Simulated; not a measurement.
# Ga2Ni2N2, a composed functional: a self-consistent calculation at fixed positions

Program: an electronic-structure code (development build), plane waves with its own PAW datasets. The cell is a known structure type with other elements put in, at an estimated volume. It was generated, and needn't be a real material.

## Input

Lengths are in Å, energies in eV and positions fractional. Keys for the starting density, mixing and convergence are left out.

```yaml
crystal:
  lattice:
    - [3.35319082, 0.0, 0.0]
    - [0.0, 3.35319082, 0.0]
    - [0.0, 0.0, 6.56385964]
  atoms:
    - { symbol: Ga, position: [0.0, 0.0, 0.25], spin: 0.0 }
    - { symbol: Ga, position: [0.0, 0.0, 0.75], spin: 0.0 }
    - { symbol: Ni, position: [0.5, 0.5, 0.0], spin: 2.0 }
    - { symbol: Ni, position: [0.5, 0.5, 0.5], spin: -2.0 }
    - { symbol: "N", position: [0.0, 0.5, 0.0], spin: 0.0 }
    - { symbol: "N", position: [0.5, 0.0, 0.5], spin: 0.0 }
kpoints:
  mp_grid: { grid: [5, 5, 3], shift: [0, 0, 0] }
magnetization:
  spin_polarized: true
scf:
  occupations: { method: methfessel_paxton, width: 0.0846 }
hamiltonian:
  pseudopotentials: { kind: paw }
  xc:
    exchange: pbe
    correlation: pbe
    exx: { coeff: 0.464, omega: 0.193 }
basis:
  ecutwfc: 420
```

## Result

- Free energy: -20004.7311 eV per cell, -3334.1218 eV per atom (its zero depends on the PAW datasets)
- Energy extrapolated to zero smearing: -20004.7311 eV per cell
- Valence electrons: 72
- k-points at the start of the run: 18
- Spin: collinear
- Total spin moment of the cell: about 0.0 μB

Electrons near each atom are the smooth valence density's integral over a sphere (radii in Å: Ga 1.40, Ni 1.38, N 1.02). The spheres may overlap, only waves up to 11 Å⁻¹ are summed, and the values aren't ionic charges. The spin moments are the program's own, from other spheres that don't overlap.

| Atom | Electrons | Spin moment, μB |
|---|---|---|
| Ga 1 | 11.79 | 0.00 |
| Ga 2 | 11.79 | 0.00 |
| Ni 3 | 19.01 | 0.66 |
| Ni 4 | 19.01 | -0.66 |
| N 5 | 5.20 | 0.07 |
| N 6 | 5.20 | -0.07 |

Long-wave Fourier components of the smooth valence density, as its integral over the cell times exp(-iG·r), in electrons:

| h k l | d, Å | Re | Im |
|---|---|---|---|
| 0 1 0 | 3.353 | -9.60 | 0.00 |
| 1 0 0 | 3.353 | -9.60 | 0.00 |
| 0 0 2 | 3.282 | 16.8 | 0.00 |
| 0 1 1 | 2.986 | -6.75 | 0.00 |
| 0 1 -1 | 2.986 | -6.75 | 0.00 |
| 1 0 1 | 2.986 | 6.75 | 0.00 |
| 1 0 -1 | 2.986 | 6.75 | 0.00 |
| 1 1 0 | 2.371 | 34.4 | 0.00 |
| 1 -1 0 | 2.371 | 34.4 | 0.00 |
| 0 1 2 | 2.345 | -39.3 | 0.00 |
| 0 1 -2 | 2.345 | -39.3 | 0.00 |
| 1 0 2 | 2.345 | -39.3 | 0.00 |
| 1 0 -2 | 2.345 | -39.3 | 0.00 |
| 1 1 2 | 1.922 | 3.01 | 0.00 |

This state isn't known to be the ground state.
